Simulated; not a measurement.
# O8H4P2Rb2, r2SCAN: a self-consistent calculation at fixed positions

Program: an electronic-structure code (development build), plane waves with its own PAW datasets. The cell is a known structure type with other elements put in, at an estimated volume. It was generated, and needn't be a real material.

## Input

Lengths are in Å, energies in eV and positions fractional. Keys for the starting density, mixing and convergence are left out.

```yaml
crystal:
  lattice:
    - [7.824204, 0.0, 0.0]
    - [0.0, 6.312171, 0.0]
    - [-1.469689, 0.0, 4.596819]
  atoms:
    - { symbol: O, position: [0.3222, 0.75, 0.8447] }
    - { symbol: O, position: [0.6778, 0.25, 0.1553] }
    - { symbol: H, position: [0.348, 0.75, 0.195] }
    - { symbol: H, position: [0.652, 0.25, 0.805] }
    - { symbol: P, position: [0.237, 0.75, 0.5293] }
    - { symbol: P, position: [0.763, 0.25, 0.4707] }
    - { symbol: O, position: [0.3898, 0.75, 0.3874] }
    - { symbol: O, position: [0.6102, 0.25, 0.6126] }
    - { symbol: H, position: [0.0, 0.5, 0.5] }
    - { symbol: H, position: [0.0, 0.0, 0.5] }
    - { symbol: O, position: [0.1266, 0.554, 0.4178] }
    - { symbol: O, position: [0.8734, 0.054, 0.5822] }
    - { symbol: O, position: [0.8734, 0.446, 0.5822] }
    - { symbol: O, position: [0.1266, 0.946, 0.4178] }
    - { symbol: Rb, position: [0.26569, 0.25, 0.0354] }
    - { symbol: Rb, position: [0.73431, 0.75, 0.9646] }
kpoints:
  mp_grid: { grid: [3, 3, 4], shift: [0.5, 0.0, 0.5] }
magnetization:
  spin_polarized: false
scf:
  occupations: { method: fermi_dirac }
  lower_state_search: "off"
hamiltonian:
  pseudopotentials: { kind: paw }
  xc: r2scan
basis:
  ecutwfc: 500
```

## Result

- Free energy: -12696.0233 eV per cell, -793.5015 eV per atom (its zero depends on the PAW datasets)
- Energy extrapolated to zero smearing: -12696.0233 eV per cell
- Valence electrons: 80
- k-points at the start of the run: 12
- Spin: not polarised

Electrons near each atom are the smooth valence density's integral over a sphere (radii in Å: O 0.95, H 0.66, P 1.39, Rb 1.40). The spheres may overlap, only waves up to 11 Å⁻¹ are summed, and the values aren't ionic charges.

| Atom | Electrons |
|---|---|
| O 1 | 5.99 |
| O 2 | 5.99 |
| H 3 | 1.31 |
| H 4 | 1.31 |
| P 5 | 10.46 |
| P 6 | 10.46 |
| O 7 | 6.17 |
| O 8 | 6.17 |
| H 9 | 0.77 |
| H 10 | 0.77 |
| O 11 | 6.01 |
| O 12 | 6.01 |
| O 13 | 6.01 |
| O 14 | 6.01 |
| Rb 15 | 7.44 |
| Rb 16 | 7.44 |

Long-wave Fourier components of the smooth valence density, as the integral over the cell of the density times exp(-iG·r), in electrons:

| h k l | d, Å | Re | Im |
|---|---|---|---|
| 1 0 0 | 7.453 | 2.08 | 0.00 |
| 1 1 0 | 4.817 | 16.6 | 0.00 |
| 1 -1 0 | 4.817 | -16.6 | 0.00 |
| 0 0 1 | 4.597 | -15.5 | 0.00 |
| 1 0 -1 | 4.586 | -6.08 | 0.00 |
| 2 0 0 | 3.726 | -18.7 | 0.00 |
| 0 1 1 | 3.716 | -0.60 | 0.00 |
| 0 1 -1 | 3.716 | 0.60 | 0.00 |
| 1 1 -1 | 3.710 | -18.6 | 0.00 |
| 1 -1 -1 | 3.710 | 18.6 | 0.00 |
| 1 0 1 | 3.469 | -17.1 | 0.00 |
| 2 0 -1 | 3.455 | -2.80 | 0.00 |
| 2 1 0 | 3.209 | -9.17 | 0.00 |
| 2 -1 0 | 3.209 | 9.17 | 0.00 |

This state isn't known to be the ground state.
